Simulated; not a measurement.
# O8As4K4, a composed functional: a self-consistent calculation at fixed positions

Program: an electronic-structure code (development build), plane waves with its own PAW datasets. The cell is a known structure type with other elements put in, at an estimated volume. It was generated, and needn't be a real material.

## Input

Lengths are in Å, energies in eV and positions fractional. Keys for the starting density, mixing and convergence are left out.

```yaml
crystal:
  lattice:
    - [7.155507, 0.0, 0.0]
    - [0.0, 7.601685, 0.0]
    - [0.0, 0.0, 5.306078]
  atoms:
    - { symbol: O, position: [0.267, 0.0455, 0.25] }
    - { symbol: O, position: [0.733, 0.9545, 0.75] }
    - { symbol: O, position: [0.267, 0.4545, 0.75] }
    - { symbol: O, position: [0.733, 0.5455, 0.25] }
    - { symbol: As, position: [0.1463, 0.8635, 0.25] }
    - { symbol: As, position: [0.8537, 0.1365, 0.75] }
    - { symbol: As, position: [0.1463, 0.6365, 0.75] }
    - { symbol: As, position: [0.8537, 0.3635, 0.25] }
    - { symbol: K, position: [0.3615, 0.3967, 0.25] }
    - { symbol: K, position: [0.6385, 0.6033, 0.75] }
    - { symbol: K, position: [0.3615, 0.1033, 0.75] }
    - { symbol: K, position: [0.6385, 0.8967, 0.25] }
    - { symbol: O, position: [0.266, 0.75, 0.0] }
    - { symbol: O, position: [0.734, 0.25, 0.5] }
    - { symbol: O, position: [0.734, 0.25, 0.0] }
    - { symbol: O, position: [0.266, 0.75, 0.5] }
kpoints:
  mp_grid: { grid: [3, 3, 4], shift: [0.0, 0.5, 0.5] }
magnetization:
  spin_polarized: false
scf:
  occupations: { method: methfessel_paxton, width: 0.2837 }
  lower_state_search: "off"
hamiltonian:
  pseudopotentials: { kind: paw }
  xc: { exchange: { slater: 0.41, pbe: 0.59 }, correlation: vwn5 }
basis:
  ecutwfc: 420
```

## Result

- Free energy: -30051.5171 eV per cell, -1878.2198 eV per atom (its zero depends on the PAW datasets)
- Energy extrapolated to zero smearing: -30051.5171 eV per cell
- Valence electrons: 144
- k-points at the start of the run: 8
- Spin: not polarised

Electrons near each atom are the smooth valence density's integral over a sphere (radii in Å: O 0.95, As 1.40, K 1.40). The spheres may overlap, only waves up to 11 Å⁻¹ are summed, and the values aren't ionic charges.

| Atom | Electrons |
|---|---|
| O 1 | 5.83 |
| O 2 | 5.83 |
| O 3 | 5.83 |
| O 4 | 5.83 |
| As 5 | 15.71 |
| As 6 | 15.71 |
| As 7 | 15.71 |
| As 8 | 15.71 |
| K 9 | 7.85 |
| K 10 | 7.85 |
| K 11 | 7.85 |
| K 12 | 7.85 |
| O 13 | 5.82 |
| O 14 | 5.82 |
| O 15 | 5.82 |
| O 16 | 5.82 |

Long-wave Fourier components of the smooth valence density, as its integral over the cell times exp(-iG·r), in electrons:

| h k l | d, Å | Re | Im |
|---|---|---|---|
| 1 0 0 | 7.155 | 8.16 | 0.00 |
| 1 1 0 | 5.210 | 32.8 | 0.00 |
| 1 -1 0 | 5.210 | -32.8 | 0.00 |
| 0 2 0 | 3.801 | -3.02 | 0.00 |
| 1 1 1 | 3.718 | -28.0 | 0.00 |
| 1 1 -1 | 3.718 | 28.0 | 0.00 |
| 1 -1 1 | 3.718 | -28.0 | 0.00 |
| 1 -1 -1 | 3.718 | 28.0 | 0.00 |
| 2 0 0 | 3.578 | -53.8 | 0.00 |
| 1 2 0 | 3.357 | -7.68 | 0.00 |
| 1 -2 0 | 3.357 | -7.68 | 0.00 |
| 2 1 0 | 3.237 | 40.2 | 0.00 |
| 2 -1 0 | 3.237 | -40.2 | 0.00 |
| 0 2 1 | 3.090 | 49.9 | 0.00 |

This state isn't known to be the ground state.
